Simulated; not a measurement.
# TmRh3B2, r2SCAN: a self-consistent calculation at fixed positions

Program: an electronic-structure code (development build), plane waves with its own PAW datasets. The cell is a known structure type with other elements put in, at an estimated volume. It was generated, and needn't be a real material.

## Input

Lengths are in Å, energies in eV and positions fractional. Keys for the starting density, mixing and convergence are left out.

```yaml
crystal:
  lattice:
    - [5.40935456, 0.0, 0.0]
    - [-2.70467728, 4.68464259, 0.0]
    - [0.0, 0.0, 3.09546924]
  atoms:
    - { symbol: Tm, position: [0.0, 0.0, 0.0] }
    - { symbol: Rh, position: [0.5, 0.0, 0.5] }
    - { symbol: Rh, position: [0.5, 0.5, 0.5] }
    - { symbol: Rh, position: [0.0, 0.5, 0.5] }
    - { symbol: B, position: [0.3333, 0.6667, 0.0] }
    - { symbol: B, position: [0.6666, 0.3333, 0.0] }
kpoints:
  mp_grid: { grid: [4, 4, 6], shift: [0.0, 0.0, 0.5] }
magnetization:
  spin_polarized: false
scf:
  occupations: { method: fermi_dirac }
  lower_state_search: standard
hamiltonian:
  pseudopotentials: { kind: paw }
  xc: r2scan
basis:
  ecutwfc: 500
```

## Result

- Free energy: -32485.2656 eV per cell, -5414.2109 eV per atom (its zero depends on the PAW datasets)
- Energy extrapolated to zero smearing: -32485.0841 eV per cell
- Valence electrons: 80
- k-points at the start of the run: 21
- Spin: not polarised

Electrons near each atom are the smooth valence density's integral over a sphere (radii in Å: Tm 1.40, Rh 1.40, B 1.15). The spheres may overlap, only waves up to 11 Å⁻¹ are summed, and the values aren't ionic charges.

| Atom | Electrons |
|---|---|
| Tm 1 | 20.93 |
| Rh 2 | 16.71 |
| Rh 3 | 16.71 |
| Rh 4 | 16.71 |
| B 5 | 2.99 |
| B 6 | 2.99 |

Long-wave Fourier components of the smooth valence density, as its integral over the cell times exp(-iG·r), in electrons:

| h k l | d, Å | Re | Im |
|---|---|---|---|
| 0 1 0 | 4.685 | 3.11 | 0.00 |
| 1 0 0 | 4.685 | 3.11 | 0.00 |
| 1 -1 0 | 4.685 | 3.11 | 0.00 |
| 0 0 1 | 3.095 | -14.1 | 0.00 |
| 1 1 0 | 2.705 | 7.10 | 0.00 |
| 1 -2 0 | 2.705 | 7.10 | 0.00 |
| 2 -1 0 | 2.705 | 7.10 | 0.00 |
| 0 1 1 | 2.583 | 22.6 | 0.00 |
| 0 1 -1 | 2.583 | 22.6 | 0.00 |
| 1 0 1 | 2.583 | 22.6 | 0.00 |
| 1 0 -1 | 2.583 | 22.6 | 0.00 |
| 1 -1 1 | 2.583 | 22.6 | 0.00 |
| 1 -1 -1 | 2.583 | 22.6 | 0.00 |
| 0 2 0 | 2.342 | 37.3 | 0.00 |

This state isn't known to be the ground state.
